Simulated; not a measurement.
# CaI2Bi4Zn4, PBE: a self-consistent calculation at fixed positions

Program: an electronic-structure code (development build), plane waves with its own PAW datasets. The cell is a stack of two films. It was generated, and needn't be a real material.

## Input

Lengths are in Å, energies in eV and positions fractional. Keys for the starting density, mixing and convergence are left out.

```yaml
crystal:
  lattice:
    - [4.497632, 0.069783, -0.133398]
    - [-0.110477, -7.517103, -0.21347]
    - [-0.371377, 0.375387, 12.411037]
  atoms:
    - { symbol: Ca, position: [0.614456, 0.51424, 0.143481] }
    - { symbol: I, position: [0.095627, 0.751954, 0.25855] }
    - { symbol: I, position: [0.127304, 0.244126, 0.067229] }
    - { symbol: Bi, position: [0.738024, 0.863149, 0.543225] }
    - { symbol: Bi, position: [0.122587, 0.867426, 0.860514] }
    - { symbol: Bi, position: [0.242778, 0.37593, 0.416894] }
    - { symbol: Bi, position: [0.626096, 0.367608, 0.737729] }
    - { symbol: Zn, position: [0.673392, 0.506243, 0.526239] }
    - { symbol: Zn, position: [0.162258, 0.511367, 0.860247] }
    - { symbol: Zn, position: [0.178709, 0.986624, 0.410215] }
    - { symbol: Zn, position: [0.656164, 0.026612, 0.754661] }
kpoints:
  mp_grid: { grid: [4, 3, 2], shift: [0.0, 0.5, 0.5] }
magnetization:
  spin_polarized: false
scf:
  occupations: { method: fermi_dirac }
  lower_state_search: "off"
hamiltonian:
  pseudopotentials: { kind: paw }
  xc: pbe
basis:
  ecutwfc: 420
```

## Result

- Free energy: -79705.0859 eV per cell, -7245.9169 eV per atom (its zero depends on the PAW datasets)
- Energy extrapolated to zero smearing: -79704.9636 eV per cell
- Valence electrons: 152
- k-points at the start of the run: 12
- Spin: not polarised

Electrons near each atom are the smooth valence density's integral over a sphere (radii in Å: Ca 1.40, I 1.40, Bi 1.40, Zn 1.40). The spheres may overlap, only waves up to 11 Å⁻¹ are summed, and the values aren't ionic charges.

| Atom | Electrons |
|---|---|
| Ca 1 | 8.32 |
| I 2 | 15.17 |
| I 3 | 15.09 |
| Bi 4 | 12.81 |
| Bi 5 | 12.78 |
| Bi 6 | 12.85 |
| Bi 7 | 12.83 |
| Zn 8 | 11.25 |
| Zn 9 | 11.03 |
| Zn 10 | 11.11 |
| Zn 11 | 11.14 |

Long-wave Fourier components of the smooth valence density, as its integral over the cell times exp(-iG·r), in electrons:

| h k l | d, Å | Re | Im |
|---|---|---|---|
| 0 0 1 | 12.378 | -11.9 | 7.92 |
| 0 1 0 | 7.504 | -8.81 | 1.72 |
| 0 1 -1 | 6.595 | -9.68 | -15.3 |
| 0 1 1 | 6.253 | 2.33 | -3.86 |
| 0 0 2 | 6.189 | -2.30 | 15.0 |
| 0 1 -2 | 4.922 | 7.46 | -18.1 |
| 0 1 2 | 4.640 | -13.4 | -2.47 |
| 1 0 0 | 4.490 | 13.9 | -12.4 |
| 1 0 -1 | 4.306 | 39.8 | -1.00 |
| 1 0 1 | 4.141 | -11.0 | -34.0 |
| 0 0 3 | 4.126 | -31.1 | -20.3 |
| 1 -1 0 | 3.910 | 16.6 | -13.8 |
| 1 1 0 | 3.798 | 8.10 | 10.3 |
| 0 2 0 | 3.752 | 16.0 | 33.1 |

This state isn't known to be the ground state.
